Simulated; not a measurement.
# Sc4Sn7, r2SCAN: a self-consistent calculation at fixed positions

Program: an electronic-structure code (development build), plane waves with its own PAW datasets. The cell is a crystal's, with a point defect. It was generated, and needn't be a real material.

## Input

Lengths are in Å, energies in eV and positions fractional. Keys for the starting density, mixing and convergence are left out.

```yaml
crystal:
  lattice:
    - [-0.016575, 4.224373, -0.038671]
    - [4.18712, -0.016575, -0.057272]
    - [2.29525, 2.245679, -15.66939]
  atoms:
    - { symbol: Sc, position: [0.450428, 0.199656, 0.599743] }
    - { symbol: Sc, position: [0.183677, 0.445912, 0.105132] }
    - { symbol: Sc, position: [0.533277, 0.815176, 0.403667] }
    - { symbol: Sc, position: [0.819168, 0.523887, 0.905238] }
    - { symbol: Sn, position: [0.28739, 0.033004, 0.934486] }
    - { symbol: Sn, position: [0.009272, 0.286269, 0.431777] }
    - { symbol: Sn, position: [0.680734, 0.98152, 0.069103] }
    - { symbol: Sn, position: [0.6231, 0.406004, 0.2578] }
    - { symbol: Sn, position: [0.369096, 0.614533, 0.751289] }
    - { symbol: Sn, position: [0.902625, 0.135402, 0.746202] }
    - { symbol: Sn, position: [0.094889, 0.87623, 0.25142] }
kpoints:
  mp_grid: { grid: [4, 4, 2], shift: [0.0, 0.5, 0.5] }
magnetization:
  spin_polarized: false
scf:
  occupations: { method: gaussian, width: 0.0155 }
  lower_state_search: "off"
hamiltonian:
  pseudopotentials: { kind: paw }
  xc: r2scan
basis:
  ecutwfc: 500
```

## Result

- Free energy: -50836.4976 eV per cell, -4621.4998 eV per atom (its zero depends on the PAW datasets)
- Energy extrapolated to zero smearing: -50836.4967 eV per cell
- Valence electrons: 142
- k-points at the start of the run: 16
- Spin: not polarised

Electrons near each atom are the smooth valence density's integral over a sphere (radii in Å: Sc 1.40, Sn 1.40). The spheres may overlap, only waves up to 11 Å⁻¹ are summed, and the values aren't ionic charges.

| Atom | Electrons |
|---|---|
| Sc 1 | 9.25 |
| Sc 2 | 9.47 |
| Sc 3 | 9.47 |
| Sc 4 | 9.46 |
| Sn 5 | 12.36 |
| Sn 6 | 12.29 |
| Sn 7 | 12.36 |
| Sn 8 | 12.36 |
| Sn 9 | 12.33 |
| Sn 10 | 12.33 |
| Sn 11 | 12.34 |

Long-wave Fourier components of the smooth valence density, as the integral over the cell of the density times exp(-iG·r), in electrons:

| h k l | d, Å | Re | Im |
|---|---|---|---|
| 0 0 1 | 15.615 | 11.3 | -6.32 |
| 0 0 2 | 7.808 | -12.9 | 9.82 |
| 0 0 3 | 5.205 | 5.54 | -11.1 |
| 1 0 1 | 4.196 | 6.81 | -3.05 |
| 1 0 0 | 4.175 | -2.48 | -2.29 |
| 0 1 1 | 4.164 | 9.60 | 8.41 |
| 0 1 0 | 4.134 | 6.05 | -12.0 |
| 1 0 2 | 3.939 | -5.78 | 7.61 |
| 0 1 2 | 3.921 | 3.53 | -10.1 |
| 0 0 4 | 3.904 | 11.4 | 10.6 |
| 1 0 -1 | 3.889 | -2.39 | 3.14 |
| 0 1 -1 | 3.848 | -1.94 | 6.59 |
| 1 0 3 | 3.529 | -5.36 | -4.93 |
| 0 1 3 | 3.522 | 12.6 | 1.40 |

This state isn't known to be the ground state.
